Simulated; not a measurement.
# MgZnAg2, r2SCAN: a self-consistent calculation at fixed positions

Program: an electronic-structure code (development build), plane waves with its own PAW datasets. The cell is strained, with displaced atoms. It was generated, and needn't be a real material.

## Input

Lengths are in Å, energies in eV and positions fractional. Keys for the starting density, mixing and convergence are left out.

```yaml
crystal:
  lattice:
    - [-0.010627, 3.25705, 3.225869]
    - [3.307066, -0.044059, 3.259301]
    - [3.265141, 3.248557, -0.002134]
  atoms:
    - { symbol: Mg, position: [0.035398, 0.953389, 0.945563] }
    - { symbol: Zn, position: [0.593362, 0.475989, 0.449655] }
    - { symbol: Ag, position: [0.223488, 0.22796, 0.267947] }
    - { symbol: Ag, position: [0.752798, 0.825256, 0.706351] }
kpoints:
  mp_grid: { grid: [5, 5, 5], shift: [0.5, 0.0, 0.5] }
magnetization:
  spin_polarized: false
scf:
  occupations: { method: fermi_dirac }
  lower_state_search: "off"
hamiltonian:
  pseudopotentials: { kind: paw }
  xc: r2scan
basis:
  ecutwfc: 500
```

## Result

- Free energy: -20459.7057 eV per cell, -5114.9264 eV per atom (its zero depends on the PAW datasets)
- Energy extrapolated to zero smearing: -20459.6901 eV per cell
- Valence electrons: 60
- k-points at the start of the run: 63
- Spin: not polarised

Electrons near each atom are the smooth valence density's integral over a sphere (radii in Å: Mg 1.40, Zn 1.40, Ag 1.40). The spheres may overlap, only waves up to 11 Å⁻¹ are summed, and the values aren't ionic charges.

| Atom | Electrons |
|---|---|
| Mg 1 | 9.08 |
| Zn 2 | 11.28 |
| Ag 3 | 18.19 |
| Ag 4 | 18.19 |

Long-wave Fourier components of the smooth valence density, as its integral over the cell times exp(-iG·r), in electrons:

| h k l | d, Å | Re | Im |
|---|---|---|---|
| 0 1 0 | 3.821 | 6.80 | -0.63 |
| 1 0 0 | 3.769 | 2.42 | 3.71 |
| 0 0 1 | 3.757 | -7.21 | -0.76 |
| 1 1 1 | 3.754 | -8.14 | 4.33 |
| 0 1 1 | 3.291 | -12.8 | 10.8 |
| 1 0 1 | 3.274 | -10.5 | -5.62 |
| 1 1 0 | 3.243 | -9.19 | -0.94 |
| 1 -1 0 | 2.340 | 29.9 | -3.19 |
| 1 2 1 | 2.321 | 29.0 | 1.16 |
| 0 1 -1 | 2.317 | 30.2 | -5.77 |
| 1 1 2 | 2.303 | 31.2 | 6.98 |
| 1 0 -1 | 2.299 | 28.6 | -8.99 |
| 2 1 1 | 2.292 | 30.2 | -2.25 |
| 0 2 1 | 1.997 | -8.27 | 2.64 |

This state isn't known to be the ground state.
